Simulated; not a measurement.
# I4Na4O8H16, r2SCAN: a self-consistent calculation at fixed positions

Program: an electronic-structure code (development build), plane waves with its own PAW datasets. The cell is a slab in vacuum. It was generated, and needn't be a real material.

## Input

Lengths are in Å, energies in eV and positions fractional. Keys for the starting density, mixing and convergence are left out.

```yaml
crystal:
  lattice:
    - [5.933591, 0.0, 0.0]
    - [-1.087431, -7.084464, 0.0]
    - [0.0, 0.0, 22.889701]
  atoms:
    - { symbol: I, position: [0.462416, 0.006984, 0.144837] }
    - { symbol: I, position: [0.849909, 0.632575, 0.39476] }
    - { symbol: I, position: [0.076361, 0.483761, 0.203245] }
    - { symbol: I, position: [0.480327, 0.091897, 0.461756] }
    - { symbol: Na, position: [0.283531, 0.36137, 0.085005] }
    - { symbol: Na, position: [0.724466, 0.98895, 0.337673] }
    - { symbol: Na, position: [0.830097, 0.496272, 0.009706] }
    - { symbol: Na, position: [0.252365, 0.127346, 0.266781] }
    - { symbol: O, position: [0.936519, 0.206898, 0.045895] }
    - { symbol: O, position: [0.351576, 0.839912, 0.308381] }
    - { symbol: O, position: [0.181125, 0.644963, 0.046821] }
    - { symbol: O, position: [0.593163, 0.273916, 0.30047] }
    - { symbol: O, position: [0.647185, 0.556005, 0.101933] }
    - { symbol: O, position: [0.066022, 0.180958, 0.358144] }
    - { symbol: O, position: [0.903842, 0.908626, 0.247139] }
    - { symbol: O, position: [0.282066, 0.554165, 0.497361] }
    - { symbol: H, position: [0.750905, 0.539468, 0.138934] }
    - { symbol: H, position: [0.14493, 0.153213, 0.390903] }
    - { symbol: H, position: [0.789048, 0.944017, 0.215024] }
    - { symbol: H, position: [0.212029, 0.577246, 0.471817] }
    - { symbol: H, position: [0.646366, 0.695194, 0.108148] }
    - { symbol: H, position: [0.037643, 0.326535, 0.363584] }
    - { symbol: H, position: [0.91636, 0.789403, 0.242347] }
    - { symbol: H, position: [0.324095, 0.425683, 0.494626] }
    - { symbol: H, position: [0.91279, 0.128558, 0.016288] }
    - { symbol: H, position: [0.319724, 0.76345, 0.266857] }
    - { symbol: H, position: [0.208938, 0.729845, 0.077948] }
    - { symbol: H, position: [0.623185, 0.357854, 0.330114] }
    - { symbol: H, position: [0.838153, 0.164474, 0.080919] }
    - { symbol: H, position: [0.250431, 0.792549, 0.336695] }
    - { symbol: H, position: [0.291652, 0.702981, 0.013853] }
    - { symbol: H, position: [0.711613, 0.329234, 0.270329] }
kpoints:
  mp_grid: { grid: [3, 3, 1], shift: [0.0, 0.5, 0.0] }
magnetization:
  spin_polarized: false
scf:
  occupations: { method: gaussian, width: 0.0461 }
  lower_state_search: "off"
hamiltonian:
  pseudopotentials: { kind: paw }
  xc: r2scan
basis:
  ecutwfc: 500
```

## Result

- Free energy: -40877.3822 eV per cell, -1277.4182 eV per atom (its zero depends on the PAW datasets)
- Energy extrapolated to zero smearing: -40877.3705 eV per cell
- Valence electrons: 168
- k-points at the start of the run: 5
- Spin: not polarised

Electrons near each atom are the smooth valence density's integral over a sphere (radii in Å: I 1.40, Na 1.40, O 0.95, H 0.66). The spheres may overlap, only waves up to 11 Å⁻¹ are summed, and the values aren't ionic charges.

| Atom | Electrons |
|---|---|
| I 1 | 15.12 |
| I 2 | 15.08 |
| I 3 | 15.13 |
| I 4 | 15.01 |
| Na 5 | 8.28 |
| Na 6 | 8.32 |
| Na 7 | 8.23 |
| Na 8 | 8.32 |
| O 9 | 6.08 |
| O 10 | 5.96 |
| O 11 | 5.98 |
| O 12 | 6.04 |
| O 13 | 5.91 |
| O 14 | 5.97 |
| O 15 | 6.03 |
| O 16 | 6.19 |
| H 17 | 0.83 |
| H 18 | 1.17 |
| H 19 | 0.84 |
| H 20 | 1.83 |
| H 21 | 0.95 |
| H 22 | 0.78 |
| H 23 | 1.33 |
| H 24 | 0.98 |
| H 25 | 1.31 |
| H 26 | 0.77 |
| H 27 | 1.13 |
| H 28 | 1.22 |
| H 29 | 0.92 |
| H 30 | 1.19 |
| H 31 | 0.87 |
| H 32 | 0.92 |

Long-wave Fourier components of the smooth valence density, as its integral over the cell times exp(-iG·r), in electrons:

| h k l | d, Å | Re | Im |
|---|---|---|---|
| 0 0 1 | 22.890 | -0.56 | -104 |
| 0 0 2 | 11.445 | 2.64 | 0.36 |
| 0 0 3 | 7.630 | 3.16 | -31.0 |
| 0 1 0 | 7.085 | -1.86 | -9.78 |
| 0 1 1 | 6.768 | -23.8 | -11.2 |
| 0 1 -1 | 6.768 | -12.9 | 5.27 |
| 0 1 2 | 6.024 | -23.2 | 12.6 |
| 0 1 -2 | 6.024 | -14.8 | -14.4 |
| 1 0 0 | 5.865 | -0.18 | -5.99 |
| 0 0 4 | 5.722 | 3.39 | -8.15 |
| 1 0 1 | 5.681 | 6.93 | -6.51 |
| 1 0 -1 | 5.681 | 14.8 | -0.20 |
| 1 0 2 | 5.220 | -28.0 | 10.4 |
| 1 0 -2 | 5.220 | 10.7 | -3.47 |

This state isn't known to be the ground state.
